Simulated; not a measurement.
# Ta3Au3Pr3, PBE: a self-consistent calculation at fixed positions

Program: an electronic-structure code (development build), plane waves with its own PAW datasets. The cell is a known structure type with other elements put in, then strained and with its atoms displaced. It was generated, and needn't be a real material.

## Input

Lengths are in Å, energies in eV and positions fractional. Keys for the starting density, mixing and convergence are left out.

```yaml
crystal:
  lattice:
    - [3.903019, 6.631539, -0.201772]
    - [-3.75619, 6.546768, -0.040152]
    - [-0.088196, -0.07622, 4.098109]
  atoms:
    - { symbol: Ta, position: [0.728656, 0.245709, 0.50061] }
    - { symbol: Ta, position: [0.248611, 0.00805, 0.526172] }
    - { symbol: Ta, position: [0.004242, 0.758394, 0.491235] }
    - { symbol: Au, position: [0.985255, 0.005457, 0.988034] }
    - { symbol: Au, position: [0.330474, 0.350119, 0.500787] }
    - { symbol: Au, position: [0.65412, 0.668242, 0.481716] }
    - { symbol: Pr, position: [0.3942, 0.618157, 0.998082] }
    - { symbol: Pr, position: [0.584991, 0.9908, 0.966092] }
    - { symbol: Pr, position: [0.031642, 0.399673, 0.008733] }
kpoints:
  mp_grid: { grid: [3, 3, 5], shift: [0.0, 0.0, 0.5] }
magnetization:
  spin_polarized: false
scf:
  occupations: { method: fermi_dirac }
  lower_state_search: "off"
hamiltonian:
  pseudopotentials: { kind: paw }
  xc: pbe
basis:
  ecutwfc: 420
```

## Result

- Free energy: -90046.7316 eV per cell, -10005.1924 eV per atom (its zero depends on the PAW datasets)
- Energy extrapolated to zero smearing: -90046.0788 eV per cell
- Valence electrons: 135
- k-points at the start of the run: 23
- Spin: not polarised

Electrons near each atom are the smooth valence density's integral over a sphere (radii in Å: Ta 1.40, Au 1.40, Pr 1.40). The spheres may overlap, only waves up to 11 Å⁻¹ are summed, and the values aren't ionic charges.

| Atom | Electrons |
|---|---|
| Ta 1 | 10.97 |
| Ta 2 | 11.03 |
| Ta 3 | 11.03 |
| Au 4 | 18.13 |
| Au 5 | 18.05 |
| Au 6 | 17.96 |
| Pr 7 | 10.51 |
| Pr 8 | 10.50 |
| Pr 9 | 10.47 |

Long-wave Fourier components of the smooth valence density, as its integral over the cell times exp(-iG·r), in electrons:

| h k l | d, Å | Re | Im |
|---|---|---|---|
| 1 0 0 | 6.678 | 1.63 | -3.00 |
| 1 1 0 | 6.585 | 5.17 | 2.48 |
| 0 1 0 | 6.557 | 4.80 | 1.46 |
| 0 0 1 | 4.093 | -16.9 | 1.84 |
| 2 1 0 | 3.843 | 22.1 | 7.39 |
| 1 -1 0 | 3.826 | 23.9 | 4.40 |
| 1 2 0 | 3.774 | 25.7 | -1.71 |
| 1 0 -1 | 3.579 | 14.2 | 0.27 |
| 1 1 -1 | 3.534 | 12.0 | -1.76 |
| 0 1 1 | 3.501 | 16.9 | 4.77 |
| 0 1 -1 | 3.445 | 13.7 | -4.44 |
| 1 1 1 | 3.421 | 10.7 | -0.29 |
| 1 0 1 | 3.407 | 17.3 | -0.28 |
| 2 0 0 | 3.339 | 4.64 | -3.12 |

This state isn't known to be the ground state.
